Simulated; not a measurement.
# Pd3Tl3Er3, PBEsol: a self-consistent calculation at fixed positions

Program: an electronic-structure code (development build), plane waves with its own PAW datasets. The cell is a known structure type with other elements put in, at an estimated volume. It was generated, and needn't be a real material.

## Input

Lengths are in Å, energies in eV and positions fractional. Keys for the starting density, mixing and convergence are left out.

```yaml
crystal:
  lattice:
    - [3.78406377, 6.5541894, 0.0]
    - [-3.78406377, 6.5541894, 0.0]
    - [0.0, 0.0, 3.78115667]
  atoms:
    - { symbol: Pd, position: [0.0, 0.0, 0.5] }
    - { symbol: Tl, position: [0.245, 0.755, 0.0] }
    - { symbol: Tl, position: [0.755, 0.0, 0.0] }
    - { symbol: Tl, position: [0.0, 0.245, 0.0] }
    - { symbol: Er, position: [0.585, 0.415, 0.5] }
    - { symbol: Er, position: [0.415, 0.0, 0.5] }
    - { symbol: Er, position: [0.0, 0.585, 0.5] }
    - { symbol: Pd, position: [0.3333, 0.3334, 0.0] }
    - { symbol: Pd, position: [0.6667, 0.6666, 0.0] }
kpoints:
  mp_grid: { grid: [3, 3, 5], shift: [0.0, 0.0, 0.0] }
magnetization:
  spin_polarized: false
scf:
  occupations: { method: fermi_dirac }
  lower_state_search: "off"
hamiltonian:
  pseudopotentials: { kind: paw }
  xc: pbesol
basis:
  ecutwfc: 420
```

## Result

- Free energy: -90529.9648 eV per cell, -10058.8850 eV per atom (its zero depends on the PAW datasets)
- Energy extrapolated to zero smearing: -90529.1234 eV per cell
- Valence electrons: 159
- k-points at the start of the run: 12
- Spin: not polarised

Electrons near each atom are the smooth valence density's integral over a sphere (radii in Å: Pd 1.40, Tl 1.40, Er 1.40). The spheres may overlap, only waves up to 11 Å⁻¹ are summed, and the values aren't ionic charges.

| Atom | Electrons |
|---|---|
| Pd 1 | 17.62 |
| Tl 2 | 11.52 |
| Tl 3 | 11.52 |
| Tl 4 | 11.52 |
| Er 5 | 20.04 |
| Er 6 | 20.04 |
| Er 7 | 20.04 |
| Pd 8 | 17.36 |
| Pd 9 | 17.36 |

Long-wave Fourier components of the smooth valence density, as its integral over the cell times exp(-iG·r), in electrons:

| h k l | d, Å | Re | Im |
|---|---|---|---|
| 0 1 0 | 6.554 | -2.40 | 0.00 |
| 1 0 0 | 6.554 | -2.38 | 0.00 |
| 1 1 0 | 6.554 | -2.38 | 0.00 |
| 1 -1 0 | 3.784 | 12.2 | -14.8 |
| 1 2 0 | 3.784 | 12.2 | -14.8 |
| 2 1 0 | 3.784 | 12.2 | 14.8 |
| 0 0 1 | 3.781 | -10.4 | 0.00 |
| 0 2 0 | 3.277 | 22.6 | 0.00 |
| 2 0 0 | 3.277 | 22.6 | 0.00 |
| 2 2 0 | 3.277 | 22.6 | 0.00 |
| 0 1 1 | 3.275 | -5.88 | 0.00 |
| 0 1 -1 | 3.275 | -5.88 | 0.00 |
| 1 0 1 | 3.275 | -5.86 | 0.00 |
| 1 0 -1 | 3.275 | -5.86 | 0.00 |

This state isn't known to be the ground state.
